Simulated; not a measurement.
# Co2Sb2S2, r2SCAN: a self-consistent calculation at fixed positions

Program: an electronic-structure code (development build), plane waves with its own PAW datasets. The cell is disordered. It was generated, and needn't be a real material.

## Input

Lengths are in Å, energies in eV and positions fractional. Keys for the starting density, mixing and convergence are left out.

```yaml
crystal:
  lattice:
    - [4.582065, 0.161937, 0.434169]
    - [0.568784, 4.8746, -0.266333]
    - [-0.585759, 0.315413, 4.672756]
  atoms:
    - { symbol: Co, position: [0.328027, 0.563476, 0.628991] }
    - { symbol: Co, position: [0.076394, 0.121646, 0.565455] }
    - { symbol: Sb, position: [0.08962, 0.793609, 0.100196] }
    - { symbol: Sb, position: [0.59226, 0.386313, 0.139846] }
    - { symbol: S, position: [0.560191, 0.924516, 0.897298] }
    - { symbol: S, position: [0.802852, 0.68683, 0.524276] }
kpoints:
  mp_grid: { grid: [4, 4, 4], shift: [0.5, 0.0, 0.5] }
magnetization:
  spin_polarized: false
scf:
  occupations: { method: fermi_dirac }
  lower_state_search: "off"
hamiltonian:
  pseudopotentials: { kind: paw }
  xc: r2scan
basis:
  ecutwfc: 500
```

## Result

- Free energy: -25067.4426 eV per cell, -4177.9071 eV per atom (its zero depends on the PAW datasets)
- Energy extrapolated to zero smearing: -25067.3342 eV per cell
- Valence electrons: 76
- k-points at the start of the run: 32
- Spin: not polarised

Electrons near each atom are the smooth valence density's integral over a sphere (radii in Å: Co 1.39, Sb 1.40, S 1.32). The spheres may overlap, only waves up to 11 Å⁻¹ are summed, and the values aren't ionic charges.

| Atom | Electrons |
|---|---|
| Co 1 | 16.68 |
| Co 2 | 16.22 |
| Sb 3 | 13.24 |
| Sb 4 | 13.14 |
| S 5 | 5.55 |
| S 6 | 5.52 |

Long-wave Fourier components of the smooth valence density, as the integral over the cell of the density times exp(-iG·r), in electrons:

| h k l | d, Å | Re | Im |
|---|---|---|---|
| 0 1 0 | 4.863 | -6.55 | 5.02 |
| 0 0 1 | 4.718 | -7.81 | 4.00 |
| 1 0 0 | 4.555 | 3.70 | -14.3 |
| 1 1 0 | 3.595 | 25.9 | 3.29 |
| 0 1 1 | 3.390 | -0.29 | 7.17 |
| 0 1 -1 | 3.382 | 1.18 | 6.26 |
| 1 0 -1 | 3.324 | -19.1 | 11.0 |
| 1 0 1 | 3.232 | 2.69 | 10.9 |
| 1 -1 0 | 3.107 | 13.6 | -0.84 |
| 1 1 -1 | 2.888 | -2.62 | 14.2 |
| 1 1 1 | 2.832 | 3.96 | 7.14 |
| 1 -1 -1 | 2.620 | 6.60 | -23.7 |
| 1 -1 1 | 2.571 | -34.0 | -14.9 |
| 0 2 0 | 2.432 | 2.99 | -7.95 |

This state isn't known to be the ground state. Spin polarisation was switched off, and a magnetic state may lie much lower.
